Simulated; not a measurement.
# Se4Cs2Pd3, a composed functional: a self-consistent calculation at fixed positions

Program: an electronic-structure code (development build), plane waves with its own PAW datasets. The cell is a known structure type with other elements put in, at an estimated volume. It was generated, and needn't be a real material.

## Input

Lengths are in Å, energies in eV and positions fractional. Keys for the starting density, mixing and convergence are left out.

```yaml
crystal:
  lattice:
    - [3.270982, 0.0, 5.535342]
    - [3.272286, -7.311148, 0.0]
    - [3.27359, 0.0, -5.535342]
  atoms:
    - { symbol: Se, position: [0.557, 0.214, 0.22] }
    - { symbol: Se, position: [0.229, 0.214, 0.566] }
    - { symbol: Se, position: [0.443, 0.786, 0.78] }
    - { symbol: Se, position: [0.771, 0.786, 0.434] }
    - { symbol: Cs, position: [0.163, 0.674, 0.163] }
    - { symbol: Cs, position: [0.837, 0.326, 0.837] }
    - { symbol: Pd, position: [0.5, 0.0, 0.5] }
    - { symbol: Pd, position: [0.0, 0.0, 0.5] }
    - { symbol: Pd, position: [0.5, 0.0, 0.0] }
kpoints:
  mp_grid: { grid: [4, 3, 4], shift: [0.0, 0.5, 0.0] }
magnetization:
  spin_polarized: false
scf:
  occupations: { method: fermi_dirac }
  lower_state_search: "off"
hamiltonian:
  pseudopotentials: { kind: paw }
  xc:
    exchange: { pbe: { weight: 1.0, kappa: 0.898, mu: 0.2337 } }
    correlation: pbe
basis:
  ecutwfc: 420
```

## Result

- Free energy: -54246.0722 eV per cell, -6027.3414 eV per atom (its zero depends on the PAW datasets)
- Energy extrapolated to zero smearing: -54246.0712 eV per cell
- Valence electrons: 136
- k-points at the start of the run: 26
- Spin: not polarised

Electrons near each atom are the smooth valence density's integral over a sphere (radii in Å: Se 1.40, Cs 1.40, Pd 1.40). The spheres may overlap, only waves up to 11 Å⁻¹ are summed, and the values aren't ionic charges.

| Atom | Electrons |
|---|---|
| Se 1 | 15.19 |
| Se 2 | 15.19 |
| Se 3 | 15.19 |
| Se 4 | 15.19 |
| Cs 5 | 6.71 |
| Cs 6 | 6.71 |
| Pd 7 | 17.49 |
| Pd 8 | 17.44 |
| Pd 9 | 17.53 |

Long-wave Fourier components of the smooth valence density, as its integral over the cell times exp(-iG·r), in electrons:

| h k l | d, Å | Re | Im |
|---|---|---|---|
| 0 1 0 | 7.311 | 56.6 | 0.00 |
| 1 0 -1 | 5.535 | -32.7 | 0.00 |
| 0 0 1 | 5.258 | -29.5 | 0.00 |
| 0 1 1 | 5.258 | -29.5 | 0.00 |
| 1 0 0 | 5.257 | -31.6 | 0.00 |
| 1 1 0 | 5.257 | -31.6 | 0.00 |
| 1 1 -1 | 4.413 | -25.3 | 0.00 |
| 1 -1 -1 | 4.413 | -25.3 | 0.00 |
| 0 1 -1 | 3.686 | -11.8 | 0.00 |
| 0 2 1 | 3.686 | -11.8 | 0.00 |
| 1 2 0 | 3.686 | -10.8 | 0.00 |
| 1 -1 0 | 3.686 | -10.8 | 0.00 |
| 0 2 0 | 3.656 | -8.81 | 0.00 |
| 1 1 1 | 3.272 | 40.3 | 0.00 |

This state isn't known to be the ground state.
